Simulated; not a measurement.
# Na4Tb2, PBE +U: a self-consistent calculation at fixed positions

Program: an electronic-structure code (development build), plane waves with its own PAW datasets. The cell is a known structure type with other elements put in, at an estimated volume. It was generated, and needn't be a real material.

## Input

Lengths are in Å, energies in eV and positions fractional. Keys for the starting density, mixing and convergence are left out.

```yaml
crystal:
  lattice:
    - [0.0, 4.02112101, 4.02112101]
    - [4.02112101, 0.0, 4.02112101]
    - [4.02112101, 4.02112101, 0.0]
  atoms:
    - { symbol: Na, position: [0.625, 0.625, 0.625] }
    - { symbol: Na, position: [0.125, 0.625, 0.625] }
    - { symbol: Na, position: [0.625, 0.625, 0.125] }
    - { symbol: Na, position: [0.625, 0.125, 0.625] }
    - { symbol: Tb, position: [0.0, 0.0, 0.0] }
    - { symbol: Tb, position: [0.25, 0.25, 0.25] }
kpoints:
  mp_grid: { grid: [4, 4, 4], shift: [0.0, 0.0, 0.0] }
magnetization:
  spin_polarized: true
scf:
  occupations: { method: fermi_dirac, width: 0.1422 }
hamiltonian:
  pseudopotentials: { kind: paw }
  xc: pbe
  hubbard:
    projectors: all-electron-ortho-atomic
    sites: [{ species: Tb, l: f, u_eff: 5.86 }]
basis:
  ecutwfc: 420
```

## Result

- Free energy: -25828.4946 eV per cell, -4304.7491 eV per atom (its zero depends on the PAW datasets)
- Energy extrapolated to zero smearing: -25828.3009 eV per cell
- Valence electrons: 74
- k-points at the start of the run: 36 (the crystal's symmetry wasn't imposed)
- Spin: collinear
- Total spin moment of the cell: about 13.9 μB

Electrons near each atom are the smooth valence density's integral over a sphere (radii in Å: Na 1.40, Tb 1.40). The spheres may overlap, only waves up to 11 Å⁻¹ are summed, and the values aren't ionic charges. The spin moments are the program's own, from other spheres that don't overlap.

| Atom | Electrons | Spin moment, μB |
|---|---|---|
| Na 1 | 8.56 | 0.01 |
| Na 2 | 8.55 | 0.01 |
| Na 3 | 8.56 | 0.01 |
| Na 4 | 8.56 | 0.01 |
| Tb 5 | 16.80 | 6.51 |
| Tb 6 | 16.80 | 6.51 |

Long-wave Fourier components of the smooth valence density, as its integral over the cell times exp(-iG·r), in electrons:

| h k l | d, Å | Re | Im |
|---|---|---|---|
| 0 0 1 | 4.643 | 4.04 | -4.03 |
| 0 1 0 | 4.643 | 4.04 | -4.04 |
| 1 0 0 | 4.643 | 4.04 | -4.04 |
| 1 1 1 | 4.643 | 4.04 | 4.03 |
| 1 2 1 | 2.843 | 21.8 | 0.00 |
| 2 1 1 | 2.843 | 21.8 | 0.00 |
| 0 1 -1 | 2.843 | 21.8 | 0.00 |
| 1 0 -1 | 2.843 | 21.8 | 0.00 |
| 1 1 2 | 2.843 | 21.8 | 0.00 |
| 1 -1 0 | 2.843 | 21.8 | 0.00 |
| 0 1 2 | 2.425 | 18.0 | 18.0 |
| 0 2 1 | 2.425 | 18.0 | 18.0 |
| 1 0 2 | 2.425 | 18.0 | 18.0 |
| 1 1 -1 | 2.425 | 18.0 | -18.0 |

This state isn't known to be the ground state. An open f shell has many self-consistent states, and a run often ends in a higher one.
